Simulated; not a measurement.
# Pd4Br4S4Cu4, a composed functional: a self-consistent calculation at fixed positions

Program: an electronic-structure code (development build), plane waves with its own PAW datasets. The cell is a known structure type with other elements put in, then strained and with its atoms displaced. It was generated, and needn't be a real material.

## Input

Lengths are in Å, energies in eV and positions fractional. Keys for the starting density, mixing and convergence are left out.

```yaml
crystal:
  lattice:
    - [9.551757, -0.042881, -0.000981]
    - [-0.039346, 8.805624, -0.015497]
    - [-0.000405, -0.006983, 4.054206]
  atoms:
    - { symbol: Pd, position: [0.248959, 0.216161, 0.491804] }
    - { symbol: Pd, position: [0.751026, 0.77585, 0.498558] }
    - { symbol: Br, position: [0.255762, 0.977806, 0.993626] }
    - { symbol: Br, position: [0.744772, 0.018215, 0.980295] }
    - { symbol: Pd, position: [0.494316, 0.497733, 0.500651] }
    - { symbol: Pd, position: [0.001153, 0.493637, 0.504984] }
    - { symbol: S, position: [0.481706, 0.243352, 0.488261] }
    - { symbol: S, position: [0.514306, 0.754006, 0.493922] }
    - { symbol: S, position: [0.983846, 0.757664, 0.50202] }
    - { symbol: S, position: [0.020924, 0.242047, 0.506995] }
    - { symbol: Br, position: [0.248681, 0.538394, 0.009761] }
    - { symbol: Br, position: [0.748256, 0.454217, 0.986653] }
    - { symbol: Cu, position: [0.583909, 0.211125, 0.004103] }
    - { symbol: Cu, position: [0.424998, 0.793485, 0.000512] }
    - { symbol: Cu, position: [0.078625, 0.79475, 0.995345] }
    - { symbol: Cu, position: [0.926785, 0.21439, 0.997382] }
kpoints:
  mp_grid: { grid: [2, 2, 5], shift: [0.0, 0.5, 0.0] }
magnetization:
  spin_polarized: false
scf:
  occupations: { method: fermi_dirac }
  lower_state_search: "off"
hamiltonian:
  pseudopotentials: { kind: paw }
  xc: { exchange: r2scan, correlation: pbesol }
basis:
  ecutwfc: 500
```

## Result

- Free energy: -69353.3615 eV per cell, -4334.5851 eV per atom (its zero depends on the PAW datasets)
- Energy extrapolated to zero smearing: -69353.2220 eV per cell
- Valence electrons: 200
- k-points at the start of the run: 10
- Spin: not polarised

Electrons near each atom are the smooth valence density's integral over a sphere (radii in Å: Pd 1.40, Br 1.40, S 1.32, Cu 1.40). The spheres may overlap, only waves up to 11 Å⁻¹ are summed, and the values aren't ionic charges.

| Atom | Electrons |
|---|---|
| Pd 1 | 17.33 |
| Pd 2 | 17.27 |
| Br 3 | 6.21 |
| Br 4 | 6.18 |
| Pd 5 | 17.26 |
| Pd 6 | 17.24 |
| S 7 | 5.69 |
| S 8 | 5.68 |
| S 9 | 5.64 |
| S 10 | 5.76 |
| Br 11 | 6.03 |
| Br 12 | 6.07 |
| Cu 13 | 18.63 |
| Cu 14 | 18.67 |
| Cu 15 | 18.62 |
| Cu 16 | 18.58 |

Long-wave Fourier components of the smooth valence density, as its integral over the cell times exp(-iG·r), in electrons:

| h k l | d, Å | Re | Im |
|---|---|---|---|
| 1 0 0 | 9.552 | 0.15 | -0.69 |
| 0 1 0 | 8.805 | -7.90 | -1.27 |
| 1 -1 0 | 6.503 | -2.94 | 0.61 |
| 1 1 0 | 6.445 | 2.35 | -1.83 |
| 2 0 0 | 4.776 | 35.0 | -1.04 |
| 0 2 0 | 4.403 | -55.0 | 3.17 |
| 2 -1 0 | 4.214 | -22.5 | -1.08 |
| 2 1 0 | 4.182 | -25.2 | -1.69 |
| 0 0 1 | 4.054 | 10.7 | 0.50 |
| 1 -2 0 | 4.012 | -3.29 | -3.10 |
| 1 2 0 | 3.985 | 1.48 | -0.76 |
| 1 0 -1 | 3.732 | 1.05 | -0.98 |
| 1 0 1 | 3.732 | -1.29 | 2.98 |
| 0 1 -1 | 3.688 | 38.0 | 0.17 |

This state isn't known to be the ground state.
